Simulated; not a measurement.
# SrSnIr2S4, r2SCAN: a self-consistent calculation at fixed positions

Program: an electronic-structure code (development build), plane waves with its own PAW datasets. The cell is a known structure type with other elements put in, at an estimated volume. It was generated, and needn't be a real material.

## Input

Lengths are in Å, energies in eV and positions fractional. Keys for the starting density, mixing and convergence are left out.

```yaml
crystal:
  lattice:
    - [0.0, 5.759622, 0.0]
    - [5.759622, 0.0, 0.0]
    - [2.879811, 2.879811, -5.604995]
  atoms:
    - { symbol: Sr, position: [0.0, 0.0, 0.0] }
    - { symbol: Sn, position: [0.5, 0.5, 0.0] }
    - { symbol: Ir, position: [0.25, 0.75, 0.5] }
    - { symbol: Ir, position: [0.75, 0.25, 0.5] }
    - { symbol: S, position: [0.60342, 0.60342, 0.27356] }
    - { symbol: S, position: [0.39658, 0.87698, 0.72644] }
    - { symbol: S, position: [0.12302, 0.12302, 0.27356] }
    - { symbol: S, position: [0.87698, 0.39658, 0.72644] }
kpoints:
  mp_grid: { grid: [4, 4, 3], shift: [0.5, 0.5, 0.5] }
magnetization:
  spin_polarized: false
scf:
  occupations: { method: methfessel_paxton, width: 0.1556 }
  lower_state_search: "off"
hamiltonian:
  pseudopotentials: { kind: paw }
  xc: r2scan
basis:
  ecutwfc: 500
```

## Result

- Free energy: -37116.2037 eV per cell, -4639.5255 eV per atom (its zero depends on the PAW datasets)
- Energy extrapolated to zero smearing: -37116.2034 eV per cell
- Valence electrons: 82
- k-points at the start of the run: 16
- Spin: not polarised

Electrons near each atom are the smooth valence density's integral over a sphere (radii in Å: Sr 1.40, Sn 1.40, Ir 1.40, S 1.32). The spheres may overlap, only waves up to 11 Å⁻¹ are summed, and the values aren't ionic charges.

| Atom | Electrons |
|---|---|
| Sr 1 | 8.28 |
| Sn 2 | 12.30 |
| Ir 3 | 15.92 |
| Ir 4 | 15.92 |
| S 5 | 5.52 |
| S 6 | 5.52 |
| S 7 | 5.52 |
| S 8 | 5.52 |

Long-wave Fourier components of the smooth valence density, as its integral over the cell times exp(-iG·r), in electrons:

| h k l | d, Å | Re | Im |
|---|---|---|---|
| 0 0 1 | 5.605 | -12.5 | 0.00 |
| 0 1 0 | 5.123 | -4.60 | 0.00 |
| 0 1 1 | 5.123 | -4.60 | 0.00 |
| 1 0 0 | 5.123 | -4.60 | 0.00 |
| 1 0 1 | 5.123 | -4.60 | 0.00 |
| 1 1 1 | 4.073 | -8.78 | 0.00 |
| 1 -1 0 | 4.073 | -8.78 | 0.00 |
| 1 1 0 | 3.295 | 35.5 | -11.9 |
| 1 1 2 | 3.295 | 35.5 | 11.9 |
| 1 -1 1 | 3.295 | 35.5 | -11.9 |
| 1 -1 -1 | 3.295 | 35.5 | 11.9 |
| 0 1 2 | 3.135 | -2.84 | 0.00 |
| 0 1 -1 | 3.135 | -2.84 | 0.00 |
| 1 0 2 | 3.135 | -2.84 | 0.00 |

This state isn't known to be the ground state.
